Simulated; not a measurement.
# Nb3Si6, a composed functional: a self-consistent calculation at fixed positions

Program: an electronic-structure code (development build), plane waves with its own PAW datasets. The cell matches entry 1528655 of the Crystallography Open Database, at 0.989 times its volume per atom.

## Input

Lengths are in Å, energies in eV and positions fractional. Keys for the starting density, mixing and convergence are left out.

```yaml
crystal:
  lattice:
    - [4.801197, 0.0, 0.0]
    - [-2.400599, 4.157962, 0.0]
    - [0.0, 0.0, 6.567647]
  atoms:
    - { symbol: Nb, position: [0.5, 0.0, 0.5] }
    - { symbol: Nb, position: [0.5, 0.5, 0.83333] }
    - { symbol: Nb, position: [0.0, 0.5, 0.16667] }
    - { symbol: Si, position: [0.1599, 0.3198, 0.5] }
    - { symbol: Si, position: [0.8401, 0.1599, 0.83333] }
    - { symbol: Si, position: [0.6802, 0.8401, 0.16667] }
    - { symbol: Si, position: [0.8401, 0.6802, 0.5] }
    - { symbol: Si, position: [0.1599, 0.8401, 0.83333] }
    - { symbol: Si, position: [0.3198, 0.1599, 0.16667] }
kpoints:
  mp_grid: { grid: [3, 3, 2], shift: [0, 0, 0] }
magnetization:
  spin_polarized: false
scf:
  occupations: { method: fermi_dirac }
hamiltonian:
  pseudopotentials: { kind: paw }
  xc: { exchange: pbe, correlation: pbe, exx: { coeff: 0.131 } }
basis:
  ecutwfc: 420
```

## Result

The hybrid ran on the mesh above. Its free energy and density were then corrected to a 4×4×3 mesh, by adding the change that a PBE run showed between the two meshes.

- Free energy: -17481.6114 eV per cell, -1942.4013 eV per atom (its zero depends on the PAW datasets)
- Valence electrons: 63
- k-points at the start of the run: 6
- Spin: not polarised

Electrons near each atom are the smooth valence density's integral over a sphere (radii in Å: Nb 1.40, Si 1.40). The spheres may overlap, only waves up to 11 Å⁻¹ are summed, and the values aren't ionic charges.

| Atom | Electrons |
|---|---|
| Nb 1 | 11.60 |
| Nb 2 | 11.60 |
| Nb 3 | 11.60 |
| Si 4 | 3.66 |
| Si 5 | 3.66 |
| Si 6 | 3.66 |
| Si 7 | 3.66 |
| Si 8 | 3.66 |
| Si 9 | 3.66 |

Long-wave Fourier components of the smooth valence density, as its integral over the cell times exp(-iG·r), in electrons:

| h k l | d, Å | Re | Im |
|---|---|---|---|
| 0 1 0 | 4.158 | -6.38 | 0.00 |
| 1 0 0 | 4.158 | -6.38 | 0.00 |
| 1 -1 0 | 4.158 | -6.38 | 0.00 |
| 0 1 1 | 3.513 | -13.0 | 0.00 |
| 0 1 -1 | 3.513 | -13.0 | 0.00 |
| 1 0 1 | 3.513 | 6.48 | -11.2 |
| 1 0 -1 | 3.513 | 6.48 | 11.2 |
| 1 -1 1 | 3.513 | 6.48 | 11.2 |
| 1 -1 -1 | 3.513 | 6.48 | -11.2 |
| 0 1 2 | 2.577 | 10.0 | 0.00 |
| 0 1 -2 | 2.577 | 10.0 | 0.00 |
| 1 0 2 | 2.577 | -5.01 | -8.68 |
| 1 0 -2 | 2.577 | -5.01 | 8.68 |
| 1 -1 2 | 2.577 | -5.01 | 8.68 |

This state isn't known to be the ground state.
